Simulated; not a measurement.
# O2Pd2, PBEsol with spin-orbit coupling: a self-consistent calculation at fixed positions

Program: an electronic-structure code (development build), plane waves with its own PAW datasets. The cell is strained, with displaced atoms. It was generated, and needn't be a real material.

## Input

Lengths are in Å, energies in eV and positions fractional. Keys for the starting density, mixing and convergence are left out.

```yaml
crystal:
  lattice:
    - [3.031846, -0.059899, -0.002233]
    - [-0.059899, 2.975715, 0.060373]
    - [-0.003926, 0.106153, 5.30128]
  atoms:
    - { symbol: O, position: [0.995456, 0.029279, 0.24831] }
    - { symbol: O, position: [0.000197, 0.986088, 0.753514] }
    - { symbol: Pd, position: [0.509217, 0.011673, 0.996181], spin: 1, spin_axis: [-0.00074, 0.02002, 0.9998] }
    - { symbol: Pd, position: [0.974572, 0.497256, 0.50254], spin: 1, spin_axis: [-0.00074, 0.02002, 0.9998] }
kpoints:
  mp_grid: { grid: [6, 6, 4], shift: [0.0, 0.5, 0.0] }
magnetization:
  noncollinear: true
  spin_orbit: true
scf:
  occupations: { method: fermi_dirac }
hamiltonian:
  pseudopotentials: { kind: paw_fr }
  xc: pbesol
basis:
  ecutwfc: 420
```

## Result

- Free energy: -14935.8440 eV per cell, -3733.9610 eV per atom (its zero depends on the PAW datasets)
- Energy extrapolated to zero smearing: -14935.8262 eV per cell
- Valence electrons: 48
- k-points at the start of the run: 144
- Spin: spinor wavefunctions, with every site's spin moment under 0.01 μB

Electrons near each atom are the smooth valence density's integral over a sphere (radii in Å: O 0.95, Pd 1.40). The spheres may overlap, only waves up to 11 Å⁻¹ are summed, and the values aren't ionic charges.

| Atom | Electrons |
|---|---|
| O 1 | 5.69 |
| O 2 | 5.72 |
| Pd 3 | 17.68 |
| Pd 4 | 17.69 |

Long-wave Fourier components of the smooth valence density, as the integral over the cell of the density times exp(-iG·r), in electrons:

| h k l | d, Å | Re | Im |
|---|---|---|---|
| 0 0 1 | 5.298 | 0.18 | 0.61 |
| 1 0 0 | 3.030 | 8.45 | 2.63 |
| 0 1 0 | 2.972 | 8.35 | -1.44 |
| 0 0 2 | 2.649 | 12.9 | 0.26 |
| 0 1 1 | 2.638 | 19.7 | -0.44 |
| 1 0 -1 | 2.631 | -20.4 | -0.93 |
| 1 0 1 | 2.630 | -20.3 | -1.11 |
| 0 1 -1 | 2.549 | 21.1 | -0.67 |
| 1 -1 0 | 2.165 | -9.95 | -0.90 |
| 1 1 0 | 2.081 | -9.21 | -0.56 |
| 1 -1 -1 | 2.026 | -0.91 | 1.20 |
| 0 1 2 | 2.018 | -6.06 | 0.28 |
| 1 0 -2 | 1.995 | -6.10 | 2.05 |
| 1 0 2 | 1.994 | -6.06 | 1.00 |

This state isn't known to be the ground state.
